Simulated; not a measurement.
# Cs4O8Na2P2, a composed functional: a self-consistent calculation at fixed positions

Program: an electronic-structure code (development build), plane waves with its own PAW datasets. The cell is a known structure type with other elements put in, then strained and with its atoms displaced. It was generated, and needn't be a real material.

## Input

Lengths are in Å, energies in eV and positions fractional. Keys for the starting density, mixing and convergence are left out.

```yaml
crystal:
  lattice:
    - [8.234562, 0.092375, -0.035127]
    - [0.068731, 6.09253, -0.07582]
    - [-0.233909, -0.076867, 5.999796]
  atoms:
    - { symbol: Cs, position: [0.506113, 0.756582, 0.316498] }
    - { symbol: Cs, position: [0.480745, 0.245447, 0.702864] }
    - { symbol: O, position: [0.157922, 0.743422, 0.061489] }
    - { symbol: O, position: [0.849458, 0.275449, 0.927143] }
    - { symbol: Cs, position: [0.195232, 0.227712, 0.162441] }
    - { symbol: Cs, position: [0.80593, 0.738785, 0.83138] }
    - { symbol: Na, position: [0.026125, 0.744216, 0.346613] }
    - { symbol: Na, position: [0.990205, 0.286282, 0.649268] }
    - { symbol: O, position: [0.149342, 0.528688, 0.658453] }
    - { symbol: O, position: [0.834153, 0.019912, 0.366375] }
    - { symbol: O, position: [0.831616, 0.468857, 0.399315] }
    - { symbol: O, position: [0.188417, 0.978746, 0.620842] }
    - { symbol: O, position: [0.452687, 0.749027, 0.809496] }
    - { symbol: O, position: [0.569895, 0.237193, 0.208354] }
    - { symbol: P, position: [0.227427, 0.713944, 0.79086] }
    - { symbol: P, position: [0.736876, 0.258058, 0.22988] }
kpoints:
  mp_grid: { grid: [3, 3, 3], shift: [0.0, 0.0, 0.0] }
magnetization:
  spin_polarized: false
scf:
  occupations: { method: fermi_dirac, width: 0.0769 }
  lower_state_search: "off"
hamiltonian:
  pseudopotentials: { kind: paw }
  xc: { exchange: { b88: 0.67, rpw86: 0.33 }, correlation: pbe }
basis:
  ecutwfc: 420
```

## Result

- Free energy: -31890.9018 eV per cell, -1993.1814 eV per atom (its zero depends on the PAW datasets)
- Energy extrapolated to zero smearing: -31890.9018 eV per cell
- Valence electrons: 112
- k-points at the start of the run: 14
- Spin: not polarised

Electrons near each atom are the smooth valence density's integral over a sphere (radii in Å: Cs 1.40, O 0.95, Na 1.40, P 1.39). The spheres may overlap, only waves up to 11 Å⁻¹ are summed, and the values aren't ionic charges.

| Atom | Electrons |
|---|---|
| Cs 1 | 6.72 |
| Cs 2 | 6.72 |
| O 3 | 5.66 |
| O 4 | 5.51 |
| Cs 5 | 6.70 |
| Cs 6 | 6.72 |
| Na 7 | 8.51 |
| Na 8 | 8.73 |
| O 9 | 5.90 |
| O 10 | 5.59 |
| O 11 | 5.63 |
| O 12 | 5.54 |
| O 13 | 5.56 |
| O 14 | 6.02 |
| P 15 | 6.72 |
| P 16 | 7.25 |

Long-wave Fourier components of the smooth valence density, as its integral over the cell times exp(-iG·r), in electrons:

| h k l | d, Å | Re | Im |
|---|---|---|---|
| 1 0 0 | 8.226 | 14.5 | -0.69 |
| 0 1 0 | 6.090 | -2.64 | 0.26 |
| 0 0 1 | 5.997 | -7.65 | 1.59 |
| 1 0 -1 | 4.948 | -17.6 | -2.30 |
| 1 1 0 | 4.946 | 7.92 | -1.64 |
| 1 -1 0 | 4.845 | -16.6 | -1.92 |
| 1 0 1 | 4.750 | 2.03 | -0.10 |
| 0 1 -1 | 4.327 | 0.19 | 5.56 |
| 0 1 1 | 4.221 | -0.53 | -4.17 |
| 2 0 0 | 4.113 | 4.74 | -2.05 |
| 1 1 -1 | 3.904 | -7.20 | 5.71 |
| 1 -1 -1 | 3.779 | 8.83 | 2.27 |
| 1 -1 1 | 3.759 | -12.3 | -0.20 |
| 1 1 1 | 3.733 | 15.4 | -2.98 |

This state isn't known to be the ground state.
